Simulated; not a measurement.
# SiO2NC3H11, a composed functional: a self-consistent calculation at fixed positions

Program: an electronic-structure code (development build), plane waves with its own PAW datasets. The system is an isolated atom, molecule or cluster in a periodic box.

## Input

Lengths are in Å, energies in eV and positions fractional. Keys for the starting density, mixing and convergence are left out.

```yaml
crystal:
  lattice:
    - [14.259127, 0.0, 0.0]
    - [0.0, 16.320766, 0.0]
    - [0.0, 0.0, 13.741279]
  atoms:
    - { symbol: Si, position: [0.451360704, 0.454622183, 0.539030711] }
    - { symbol: O, position: [0.442786768, 0.52666672, 0.43927846] }
    - { symbol: "N", position: [0.530231853, 0.538616267, 0.397793527] }
    - { symbol: C, position: [0.51562013, 0.362570689, 0.510515112] }
    - { symbol: C, position: [0.564470362, 0.614731722, 0.417755246] }
    - { symbol: O, position: [0.500738015, 0.674654808, 0.37996114] }
    - { symbol: C, position: [0.576732683, 0.633343472, 0.521481884] }
    - { symbol: H, position: [0.49382765, 0.496625936, 0.62003886] }
    - { symbol: H, position: [0.366162106, 0.434143464, 0.573154177] }
    - { symbol: H, position: [0.57767077, 0.49521384, 0.424724156] }
    - { symbol: H, position: [0.507829977, 0.319908508, 0.564857876] }
    - { symbol: H, position: [0.492238137, 0.345433492, 0.436772879] }
    - { symbol: H, position: [0.594213498, 0.377332141, 0.501261215] }
    - { symbol: H, position: [0.633837894, 0.624297935, 0.381249068] }
    - { symbol: H, position: [0.442754596, 0.670758879, 0.4146732] }
    - { symbol: H, position: [0.508641157, 0.642653407, 0.553268593] }
    - { symbol: H, position: [0.605442053, 0.574710818, 0.555746339] }
    - { symbol: H, position: [0.627635538, 0.680091492, 0.537506619] }
kpoints:
  mp_grid: { grid: [1, 1, 1], shift: [0.0, 0.0, 0.0] }
magnetization:
  spin_polarized: false
scf:
  occupations: { method: fermi_dirac }
  lower_state_search: "off"
hamiltonian:
  pseudopotentials: { kind: paw }
  xc: { exchange: { slater: 0.49, rpbe: 0.51 }, correlation: pbe }
basis:
  ecutwfc: 420
```

## Result

- Free energy: -3014.7968 eV per cell, -167.4887 eV per atom (its zero depends on the PAW datasets)
- Energy extrapolated to zero smearing: -3014.7968 eV per cell
- Valence electrons: 44
- k-points at the start of the run: 1
- Spin: not polarised

Electrons near each atom are the smooth valence density's integral over a sphere (radii in Å: Si 1.40, O 0.95, N 1.02, C 1.06, H 0.66). The spheres may overlap, only waves up to 11 Å⁻¹ are summed, and the values aren't ionic charges.

| Atom | Electrons |
|---|---|
| Si 1 | 4.67 |
| O 2 | 5.85 |
| N 3 | 5.69 |
| C 4 | 4.56 |
| C 5 | 5.15 |
| O 6 | 5.96 |
| C 7 | 4.72 |
| H 8 | 0.75 |
| H 9 | 0.81 |
| H 10 | 0.92 |
| H 11 | 0.93 |
| H 12 | 0.84 |
| H 13 | 0.78 |
| H 14 | 0.84 |
| H 15 | 1.08 |
| H 16 | 0.88 |
| H 17 | 0.81 |
| H 18 | 0.88 |

Long-wave Fourier components of the smooth valence density, as its integral over the cell times exp(-iG·r), in electrons:

| h k l | d, Å | Re | Im |
|---|---|---|---|
| 0 1 0 | 16.321 | -32.8 | 9.88 |
| 1 0 0 | 14.259 | -40.1 | 3.36 |
| 0 0 1 | 13.741 | -37.9 | -9.17 |
| 1 1 0 | 10.738 | 26.5 | -10.4 |
| 1 -1 0 | 10.738 | 33.1 | 7.21 |
| 0 1 1 | 10.512 | 34.9 | -0.93 |
| 0 1 -1 | 10.512 | 21.9 | -13.8 |
| 1 0 1 | 9.895 | 35.4 | 5.88 |
| 1 0 -1 | 9.895 | 33.6 | -11.7 |
| 1 1 1 | 8.461 | -29.8 | 1.76 |
| 1 1 -1 | 8.461 | -15.9 | 13.9 |
| 1 -1 1 | 8.461 | -23.3 | -11.4 |
| 1 -1 -1 | 8.461 | -33.9 | 1.11 |
| 0 2 0 | 8.160 | 9.48 | -11.5 |

This state isn't known to be the ground state.
